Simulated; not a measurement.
# F8Ag2Na2, r2SCAN: a self-consistent calculation at fixed positions

Program: an electronic-structure code (development build), plane waves with its own PAW datasets. The cell matches entry 1509326 of the Crystallography Open Database, at 1.020 times its volume per atom.

## Input

Lengths are in Å, energies in eV and positions fractional. Keys for the starting density, mixing and convergence are left out.

```yaml
crystal:
  lattice:
    - [0.0, 5.577125, 0.0]
    - [5.577125, 0.0, 0.0]
    - [2.788563, 2.788563, -5.315383]
  atoms:
    - { symbol: F, position: [0.798, 0.298, 0.746] }
    - { symbol: F, position: [0.298, 0.456, 0.746] }
    - { symbol: F, position: [0.456, 0.956, 0.746] }
    - { symbol: F, position: [0.956, 0.798, 0.746] }
    - { symbol: F, position: [0.702, 0.544, 0.254] }
    - { symbol: F, position: [0.202, 0.702, 0.254] }
    - { symbol: F, position: [0.044, 0.202, 0.254] }
    - { symbol: F, position: [0.544, 0.044, 0.254] }
    - { symbol: Ag, position: [0.5, 0.0, 0.0] }
    - { symbol: Ag, position: [0.0, 0.5, 0.0] }
    - { symbol: Na, position: [0.25, 0.25, 0.5] }
    - { symbol: Na, position: [0.75, 0.75, 0.5] }
kpoints:
  mp_grid: { grid: [4, 4, 4], shift: [0.0, 0.0, 0.5] }
magnetization:
  spin_polarized: false
scf:
  occupations: { method: fermi_dirac }
  lower_state_search: "off"
hamiltonian:
  pseudopotentials: { kind: paw }
  xc: r2scan
basis:
  ecutwfc: 500
```

## Result

- Free energy: -24662.5568 eV per cell, -2055.2131 eV per atom (its zero depends on the PAW datasets)
- Energy extrapolated to zero smearing: -24662.5568 eV per cell
- Valence electrons: 112
- k-points at the start of the run: 11
- Spin: not polarised

Electrons near each atom are the smooth valence density's integral over a sphere (radii in Å: F 0.96, Ag 1.40, Na 1.40). The spheres may overlap, only waves up to 11 Å⁻¹ are summed, and the values aren't ionic charges.

| Atom | Electrons |
|---|---|
| F 1 | 6.71 |
| F 2 | 6.71 |
| F 3 | 6.71 |
| F 4 | 6.71 |
| F 5 | 6.71 |
| F 6 | 6.71 |
| F 7 | 6.71 |
| F 8 | 6.71 |
| Ag 9 | 18.62 |
| Ag 10 | 18.62 |
| Na 11 | 8.25 |
| Na 12 | 8.25 |

Long-wave Fourier components of the smooth valence density, as its integral over the cell times exp(-iG·r), in electrons:

| h k l | d, Å | Re | Im |
|---|---|---|---|
| 0 0 1 | 5.315 | 15.2 | 0.00 |
| 1 1 1 | 3.944 | -25.5 | 0.00 |
| 1 -1 0 | 3.944 | -25.5 | 0.00 |
| 1 1 2 | 3.167 | -39.0 | 0.00 |
| 1 1 0 | 3.167 | -39.0 | 0.00 |
| 1 -1 1 | 3.167 | -39.0 | 0.00 |
| 1 -1 -1 | 3.167 | -39.0 | 0.00 |
| 0 2 1 | 2.789 | 13.5 | 0.00 |
| 2 0 1 | 2.789 | 13.5 | 0.00 |
| 0 0 2 | 2.658 | -5.38 | 0.00 |
| 0 2 0 | 2.469 | 9.32 | 0.00 |
| 0 2 2 | 2.469 | 9.32 | 0.00 |
| 2 0 0 | 2.469 | 9.32 | 0.00 |
| 2 0 2 | 2.469 | 9.32 | 0.00 |

This state isn't known to be the ground state.
